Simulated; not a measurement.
# Fe5O6Sb, PBE +U: a self-consistent calculation at fixed positions

Program: an electronic-structure code (development build), plane waves with its own PAW datasets. The cell is a known structure type with other elements put in, at an estimated volume. It was generated, and needn't be a real material.

## Input

Lengths are in Å, energies in eV and positions fractional. Keys for the starting density, mixing and convergence are left out.

```yaml
crystal:
  lattice:
    - [2.58224299, 4.44895463, 0.0]
    - [2.58224299, -4.44895463, 0.0]
    - [1.77306032, 0.0, -4.80868267]
  atoms:
    - { symbol: Fe, position: [0.6686, 0.3314, 0.0], spin: 4.0 }
    - { symbol: Fe, position: [0.3314, 0.6686, 0.0], spin: 4.0 }
    - { symbol: Fe, position: [0.8238, 0.1762, 0.5], spin: 4.0 }
    - { symbol: Fe, position: [0.1762, 0.8238, 0.5], spin: 4.0 }
    - { symbol: O, position: [0.6184, 0.9228, 0.2361], spin: 0.0 }
    - { symbol: O, position: [0.0772, 0.3816, 0.7639], spin: 0.0 }
    - { symbol: O, position: [0.3816, 0.0772, 0.7639], spin: 0.0 }
    - { symbol: O, position: [0.9228, 0.6184, 0.2361], spin: 0.0 }
    - { symbol: O, position: [0.7756, 0.7756, 0.7723], spin: 0.0 }
    - { symbol: O, position: [0.2244, 0.2244, 0.2277], spin: 0.0 }
    - { symbol: Fe, position: [0.5, 0.5, 0.5], spin: 4.0 }
    - { symbol: Sb, position: [0.0, 0.0, 0.0], spin: 0.0 }
kpoints:
  mp_grid: { grid: [4, 4, 4], shift: [0.5, 0.5, 0.0] }
magnetization:
  spin_polarized: true
scf:
  occupations: { method: gaussian, width: 0.0732 }
hamiltonian:
  pseudopotentials: { kind: paw }
  xc: pbe
  hubbard:
    projectors: all-electron-ortho-atomic
    sites: [{ species: Fe, l: d, u_eff: 4.32 }]
basis:
  ecutwfc: 420
```

## Result

- Free energy: -32273.3073 eV per cell, -2689.4423 eV per atom (its zero depends on the PAW datasets)
- Energy extrapolated to zero smearing: -32273.3031 eV per cell
- Valence electrons: 131
- k-points at the start of the run: 22
- Spin: collinear
- Total spin moment of the cell: about 17.2 μB

Electrons near each atom are the smooth valence density's integral over a sphere (radii in Å: Fe 1.40, O 0.95, Sb 1.40). The spheres may overlap, only waves up to 11 Å⁻¹ are summed, and the values aren't ionic charges. The spin moments are the program's own, from other spheres that don't overlap.

| Atom | Electrons | Spin moment, μB |
|---|---|---|
| Fe 1 | 15.82 | 3.10 |
| Fe 2 | 15.82 | 3.10 |
| Fe 3 | 15.73 | 3.00 |
| Fe 4 | 15.73 | 3.00 |
| O 5 | 5.87 | 0.10 |
| O 6 | 5.87 | 0.10 |
| O 7 | 5.87 | 0.10 |
| O 8 | 5.87 | 0.10 |
| O 9 | 5.85 | 0.11 |
| O 10 | 5.85 | 0.11 |
| Fe 11 | 15.85 | 2.84 |
| Sb 12 | 14.74 | 0.00 |

Long-wave Fourier components of the smooth valence density, as its integral over the cell times exp(-iG·r), in electrons:

| h k l | d, Å | Re | Im |
|---|---|---|---|
| 0 0 1 | 4.809 | 1.16 | 0.00 |
| 1 -1 0 | 4.449 | -2.00 | 0.00 |
| 0 1 0 | 4.255 | -0.23 | 0.00 |
| 1 0 0 | 4.255 | -0.23 | 0.00 |
| 0 1 1 | 3.813 | 1.18 | 0.00 |
| 1 0 1 | 3.813 | 1.18 | 0.00 |
| 0 1 -1 | 2.793 | -2.29 | 0.00 |
| 1 0 -1 | 2.793 | -2.29 | 0.00 |
| 1 1 1 | 2.546 | -3.69 | 0.00 |
| 1 -2 0 | 2.530 | -3.18 | 0.00 |
| 2 -1 0 | 2.530 | -3.18 | 0.00 |
| 0 1 2 | 2.434 | -6.49 | 0.00 |
| 1 0 2 | 2.434 | -6.49 | 0.00 |
| 1 -2 -1 | 2.427 | 35.4 | 0.00 |

This state isn't known to be the ground state.
